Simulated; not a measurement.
# Sn2Co2La, a composed functional: a self-consistent calculation at fixed positions

Program: an electronic-structure code (development build), plane waves with its own PAW datasets. The cell is a known structure type with other elements put in, then strained and with its atoms displaced. It was generated, and needn't be a real material.

## Input

Lengths are in Å, energies in eV and positions fractional. Keys for the starting density, mixing and convergence are left out.

```yaml
crystal:
  lattice:
    - [-0.028746, 4.284466, -0.047532]
    - [4.333769, -0.028746, 0.007306]
    - [2.143346, 2.187492, -5.62345]
  atoms:
    - { symbol: Sn, position: [0.488223, 0.363448, 0.244425], spin: 0.0 }
    - { symbol: Sn, position: [0.616865, 0.66221, 0.787883], spin: 0.0 }
    - { symbol: Co, position: [0.790079, 0.314391, 0.456638], spin: 3.0 }
    - { symbol: Co, position: [0.243551, 0.83133, 0.479595], spin: 3.0 }
    - { symbol: La, position: [0.04763, 0.015601, 0.994949], spin: 0.0 }
kpoints:
  mp_grid: { grid: [5, 5, 3], shift: [0, 0, 0] }
magnetization:
  spin_polarized: true
scf:
  occupations: { method: fermi_dirac, width: 0.0257 }
hamiltonian:
  pseudopotentials: { kind: paw }
  xc: { exchange: pbesol, correlation: pbesol, exx: { coeff: 0.065 } }
basis:
  ecutwfc: 420
```

## Result

- Free energy: -28269.5754 eV per cell, -5653.9151 eV per atom (its zero depends on the PAW datasets)
- Energy extrapolated to zero smearing: -28269.5744 eV per cell
- Valence electrons: 73
- k-points at the start of the run: 38
- Spin: collinear
- Total spin moment of the cell: about 3.1 μB

Electrons near each atom are the smooth valence density's integral over a sphere (radii in Å: Sn 1.40, Co 1.39, La 1.40). The spheres may overlap, only waves up to 11 Å⁻¹ are summed, and the values aren't ionic charges. The spin moments are the program's own, from other spheres that don't overlap.

| Atom | Electrons | Spin moment, μB |
|---|---|---|
| Sn 1 | 12.86 | -0.01 |
| Sn 2 | 12.48 | 0.00 |
| Co 3 | 16.68 | 1.45 |
| Co 4 | 16.52 | 1.58 |
| La 5 | 8.24 | 0.02 |

Long-wave Fourier components of the smooth valence density, as its integral over the cell times exp(-iG·r), in electrons:

| h k l | d, Å | Re | Im |
|---|---|---|---|
| 0 0 1 | 5.602 | -19.2 | -6.22 |
| 0 1 0 | 4.046 | -4.56 | -0.30 |
| 0 1 1 | 4.037 | -15.0 | 3.74 |
| 1 0 1 | 4.030 | -5.73 | 2.52 |
| 1 0 0 | 3.972 | -7.69 | 3.83 |
| 1 -1 0 | 3.067 | -5.57 | -13.0 |
| 1 1 1 | 3.026 | -5.67 | -0.48 |
| 1 0 2 | 2.846 | 13.9 | -7.03 |
| 0 1 -1 | 2.833 | 15.1 | -0.42 |
| 0 1 2 | 2.825 | 13.5 | -1.88 |
| 0 0 2 | 2.801 | 11.0 | 12.7 |
| 1 0 -1 | 2.785 | 2.14 | -0.48 |
| 1 -1 1 | 2.710 | 17.8 | 13.9 |
| 1 1 2 | 2.678 | 26.8 | -5.17 |

This state isn't known to be the ground state.
